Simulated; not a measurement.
# SmPd2Ga2, PBE: a self-consistent calculation at fixed positions

Program: an electronic-structure code (development build), plane waves with its own PAW datasets. The cell matches entry 4312427 of the Crystallography Open Database, at 1.011 times its volume per atom.

## Input

Lengths are in Å, energies in eV and positions fractional. Keys for the starting density, mixing and convergence are left out.

```yaml
crystal:
  lattice:
    - [-2.11644218, 2.11644218, 5.22661344]
    - [2.11644218, -2.11644218, 5.22661344]
    - [2.11644218, 2.11644218, -5.22661344]
  atoms:
    - { symbol: Sm, position: [0.0, 0.0, 0.0], spin: 5.0 }
    - { symbol: Pd, position: [0.75, 0.25, 0.5], spin: 1.0 }
    - { symbol: Pd, position: [0.25, 0.75, 0.5], spin: 1.0 }
    - { symbol: Ga, position: [0.3814, 0.3814, 0.0] }
    - { symbol: Ga, position: [0.6186, 0.6186, 0.0] }
kpoints:
  mp_grid: { grid: [5, 5, 6], shift: [0.0, 0.0, 0.0] }
magnetization:
  spin_polarized: true
scf:
  occupations: { method: cold, width: 0.0711 }
hamiltonian:
  pseudopotentials: { kind: paw }
  xc: pbe
basis:
  ecutwfc: 420
```

## Result

- Free energy: -29759.8419 eV per cell, -5951.9684 eV per atom (its zero depends on the PAW datasets)
- Energy extrapolated to zero smearing: -29759.8449 eV per cell
- Valence electrons: 78
- k-points at the start of the run: 76 (the crystal's symmetry wasn't imposed)
- Spin: collinear
- Total spin moment of the cell: about 6.1 μB

Electrons near each atom are the smooth valence density's integral over a sphere (radii in Å: Sm 1.40, Pd 1.40, Ga 1.40). The spheres may overlap, only waves up to 11 Å⁻¹ are summed, and the values aren't ionic charges. The spin moments are the program's own, from other spheres that don't overlap.

| Atom | Electrons | Spin moment, μB |
|---|---|---|
| Sm 1 | 13.70 | 5.63 |
| Pd 2 | 17.43 | 0.04 |
| Pd 3 | 17.43 | 0.04 |
| Ga 4 | 12.37 | 0.01 |
| Ga 5 | 12.37 | 0.01 |

Long-wave Fourier components of the smooth valence density, as its integral over the cell times exp(-iG·r), in electrons:

| h k l | d, Å | Re | Im |
|---|---|---|---|
| 1 1 -1 | 5.227 | -16.5 | 0.00 |
| 0 1 0 | 3.923 | -4.35 | 0.00 |
| 0 1 -1 | 3.923 | -4.35 | 0.00 |
| 1 0 0 | 3.923 | -4.35 | 0.00 |
| 1 0 -1 | 3.923 | -4.35 | 0.00 |
| 1 -1 0 | 2.993 | 3.57 | 0.00 |
| 0 0 1 | 2.993 | 3.55 | 0.00 |
| 1 2 -2 | 2.690 | 18.3 | 0.00 |
| 1 2 -1 | 2.690 | 18.3 | 0.00 |
| 2 1 -1 | 2.690 | 18.3 | 0.00 |
| 2 1 -2 | 2.690 | 18.3 | 0.00 |
| 2 2 -2 | 2.613 | 11.5 | 0.00 |
| 0 2 -1 | 2.597 | 29.3 | 0.00 |
| 1 1 0 | 2.597 | 29.3 | 0.00 |

This state isn't known to be the ground state. An open f shell has many self-consistent states, and a run often ends in a higher one.
